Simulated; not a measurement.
# WNi2Cl6, r2SCAN: a self-consistent calculation at fixed positions

Program: an electronic-structure code (development build), plane waves with its own PAW datasets. The cell is a slab in vacuum. It was generated, and needn't be a real material.

## Input

Lengths are in Å, energies in eV and positions fractional. Keys for the starting density, mixing and convergence are left out.

```yaml
crystal:
  lattice:
    - [6.396569, 0.0, 0.0]
    - [-3.22057, -5.516315, 0.0]
    - [0.0, 0.0, 15.519739]
  atoms:
    - { symbol: W, position: [0.300751, 0.704264, 0.29652] }
    - { symbol: Ni, position: [0.295269, 0.707209, 0.042213] }
    - { symbol: Ni, position: [0.964674, 0.034338, 0.213071] }
    - { symbol: Cl, position: [0.806769, 0.72436, 0.042432] }
    - { symbol: Cl, position: [0.995636, 0.560642, 0.216364] }
    - { symbol: Cl, position: [0.449553, 0.023303, 0.217547] }
    - { symbol: Cl, position: [0.279491, 0.196059, 0.037494] }
    - { symbol: Cl, position: [0.462596, 0.551088, 0.214105] }
    - { symbol: Cl, position: [0.798274, 0.193585, 0.041211] }
kpoints:
  mp_grid: { grid: [3, 3, 1], shift: [0.0, 0.5, 0.0] }
magnetization:
  spin_polarized: false
scf:
  occupations: { method: fermi_dirac }
  lower_state_search: "off"
hamiltonian:
  pseudopotentials: { kind: paw }
  xc: r2scan
basis:
  ecutwfc: 500
```

## Result

- Free energy: -28580.3541 eV per cell, -3175.5949 eV per atom (its zero depends on the PAW datasets)
- Energy extrapolated to zero smearing: -28579.9590 eV per cell
- Valence electrons: 92
- k-points at the start of the run: 5
- Spin: not polarised

Electrons near each atom are the smooth valence density's integral over a sphere (radii in Å: W 1.40, Ni 1.38, Cl 1.28). The spheres may overlap, only waves up to 11 Å⁻¹ are summed, and the values aren't ionic charges.

| Atom | Electrons |
|---|---|
| W 1 | 12.87 |
| Ni 2 | 16.61 |
| Ni 3 | 16.76 |
| Cl 4 | 6.03 |
| Cl 5 | 6.39 |
| Cl 6 | 6.34 |
| Cl 7 | 6.02 |
| Cl 8 | 6.32 |
| Cl 9 | 6.02 |

Long-wave Fourier components of the smooth valence density, as its integral over the cell times exp(-iG·r), in electrons:

| h k l | d, Å | Re | Im |
|---|---|---|---|
| 0 0 1 | 15.520 | 41.7 | -59.9 |
| 0 0 2 | 7.760 | -11.3 | -26.6 |
| 1 -1 0 | 5.543 | -8.20 | 17.7 |
| 1 0 0 | 5.524 | 5.27 | -20.2 |
| 0 1 0 | 5.516 | 6.40 | 20.6 |
| 1 -1 1 | 5.220 | 9.58 | 7.44 |
| 1 -1 -1 | 5.220 | -15.5 | 3.52 |
| 1 0 1 | 5.204 | -10.2 | -13.2 |
| 1 0 -1 | 5.204 | 13.5 | -0.14 |
| 0 1 1 | 5.198 | 14.7 | -0.37 |
| 0 1 -1 | 5.198 | -10.4 | 13.9 |
| 0 0 3 | 5.173 | 11.4 | 9.63 |
| 1 -1 2 | 4.511 | -5.57 | -8.68 |
| 1 -1 -2 | 4.511 | -10.7 | 0.65 |

This state isn't known to be the ground state.
